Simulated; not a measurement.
# Nb2N2, r2SCAN: a self-consistent calculation at fixed positions

Program: an electronic-structure code (development build), plane waves with its own PAW datasets. The cell is disordered. It was generated, and needn't be a real material.

## Input

Lengths are in Å, energies in eV and positions fractional. Keys for the starting density, mixing and convergence are left out.

```yaml
crystal:
  lattice:
    - [3.702093, -0.111335, -0.202939]
    - [-0.68726, 4.113975, 0.384576]
    - [-0.309692, 0.425127, 2.962687]
  atoms:
    - { symbol: Nb, position: [0.157774, 0.65515, 0.130227] }
    - { symbol: Nb, position: [0.764797, 0.056094, 0.322195] }
    - { symbol: "N", position: [0.658958, 0.466928, 0.75179] }
    - { symbol: "N", position: [0.161951, 0.267409, 0.79859] }
kpoints:
  mp_grid: { grid: [5, 5, 6], shift: [0.0, 0.0, 0.5] }
magnetization:
  spin_polarized: false
scf:
  occupations: { method: fermi_dirac }
  lower_state_search: "off"
hamiltonian:
  pseudopotentials: { kind: paw }
  xc: r2scan
basis:
  ecutwfc: 500
```

## Result

- Free energy: -9894.9142 eV per cell, -2473.7285 eV per atom (its zero depends on the PAW datasets)
- Energy extrapolated to zero smearing: -9894.8744 eV per cell
- Valence electrons: 36
- k-points at the start of the run: 75
- Spin: not polarised

Electrons near each atom are the smooth valence density's integral over a sphere (radii in Å: Nb 1.40, N 1.02). The spheres may overlap, only waves up to 11 Å⁻¹ are summed, and the values aren't ionic charges.

| Atom | Electrons |
|---|---|
| Nb 1 | 11.86 |
| Nb 2 | 11.84 |
| N 3 | 4.86 |
| N 4 | 4.97 |

Long-wave Fourier components of the smooth valence density, as the integral over the cell of the density times exp(-iG·r), in electrons:

| h k l | d, Å | Re | Im |
|---|---|---|---|
| 0 1 0 | 4.004 | -0.99 | -0.51 |
| 1 0 0 | 3.610 | 5.23 | 1.27 |
| 1 -1 0 | 2.934 | -4.60 | 5.45 |
| 0 0 1 | 2.896 | 2.61 | -4.32 |
| 0 1 1 | 2.640 | 0.39 | -2.50 |
| 1 1 0 | 2.484 | 3.80 | 6.47 |
| 1 0 -1 | 2.402 | 0.74 | -3.16 |
| 1 -1 -1 | 2.393 | -7.66 | -9.39 |
| 1 0 1 | 2.139 | 2.91 | -6.88 |
| 0 1 -1 | 2.133 | -7.35 | 6.60 |
| 0 2 0 | 2.002 | 1.26 | -4.52 |
| 1 1 1 | 1.940 | 7.01 | -2.11 |
| 1 -2 0 | 1.889 | -1.56 | 8.47 |
| 0 2 1 | 1.849 | -7.22 | -2.30 |

This state isn't known to be the ground state.
